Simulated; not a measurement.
# Ru2Cu4, r2SCAN: a self-consistent calculation at fixed positions

Program: an electronic-structure code (development build), plane waves with its own PAW datasets. The cell is a known structure type with other elements put in, at an estimated volume. It was generated, and needn't be a real material.

## Input

Lengths are in Å, energies in eV and positions fractional. Keys for the starting density, mixing and convergence are left out.

```yaml
crystal:
  lattice:
    - [0.0, 3.494289, 3.494289]
    - [3.494289, 0.0, 3.494289]
    - [3.494289, 3.494289, 0.0]
  atoms:
    - { symbol: Ru, position: [0.375, 0.375, 0.375] }
    - { symbol: Ru, position: [0.625, 0.625, 0.625] }
    - { symbol: Cu, position: [0.0, 0.0, 0.0] }
    - { symbol: Cu, position: [0.5, 0.0, 0.0] }
    - { symbol: Cu, position: [0.0, 0.0, 0.5] }
    - { symbol: Cu, position: [0.0, 0.5, 0.0] }
kpoints:
  mp_grid: { grid: [5, 5, 5], shift: [0.0, 0.0, 0.0] }
magnetization:
  spin_polarized: false
scf:
  occupations: { method: gaussian, width: 0.0188 }
  lower_state_search: "off"
hamiltonian:
  pseudopotentials: { kind: paw }
  xc: r2scan
basis:
  ecutwfc: 500
```

## Result

- Free energy: -38303.4088 eV per cell, -6383.9015 eV per atom (its zero depends on the PAW datasets)
- Energy extrapolated to zero smearing: -38303.4079 eV per cell
- Valence electrons: 108
- k-points at the start of the run: 10
- Spin: not polarised

Electrons near each atom are the smooth valence density's integral over a sphere (radii in Å: Ru 1.40, Cu 1.40). The spheres may overlap, only waves up to 11 Å⁻¹ are summed, and the values aren't ionic charges.

| Atom | Electrons |
|---|---|
| Ru 1 | 14.55 |
| Ru 2 | 14.55 |
| Cu 3 | 18.78 |
| Cu 4 | 18.78 |
| Cu 5 | 18.78 |
| Cu 6 | 18.78 |

Long-wave Fourier components of the smooth valence density, as its integral over the cell times exp(-iG·r), in electrons:

| h k l | d, Å | Re | Im |
|---|---|---|---|
| 0 0 1 | 4.035 | 15.6 | 0.00 |
| 0 1 0 | 4.035 | 15.6 | 0.00 |
| 1 0 0 | 4.035 | 15.6 | 0.00 |
| 1 1 1 | 4.035 | -15.6 | 0.00 |
| 0 1 -1 | 2.471 | 15.6 | 0.00 |
| 1 0 -1 | 2.471 | 15.6 | 0.00 |
| 1 1 2 | 2.471 | -15.6 | 0.00 |
| 1 2 1 | 2.471 | -15.6 | 0.00 |
| 1 -1 0 | 2.471 | 15.6 | 0.00 |
| 2 1 1 | 2.471 | -15.6 | 0.00 |
| 0 1 2 | 2.107 | 32.5 | 0.00 |
| 0 2 1 | 2.107 | 32.5 | 0.00 |
| 1 0 2 | 2.107 | 32.5 | 0.00 |
| 1 1 -1 | 2.107 | -32.5 | 0.00 |

This state isn't known to be the ground state.
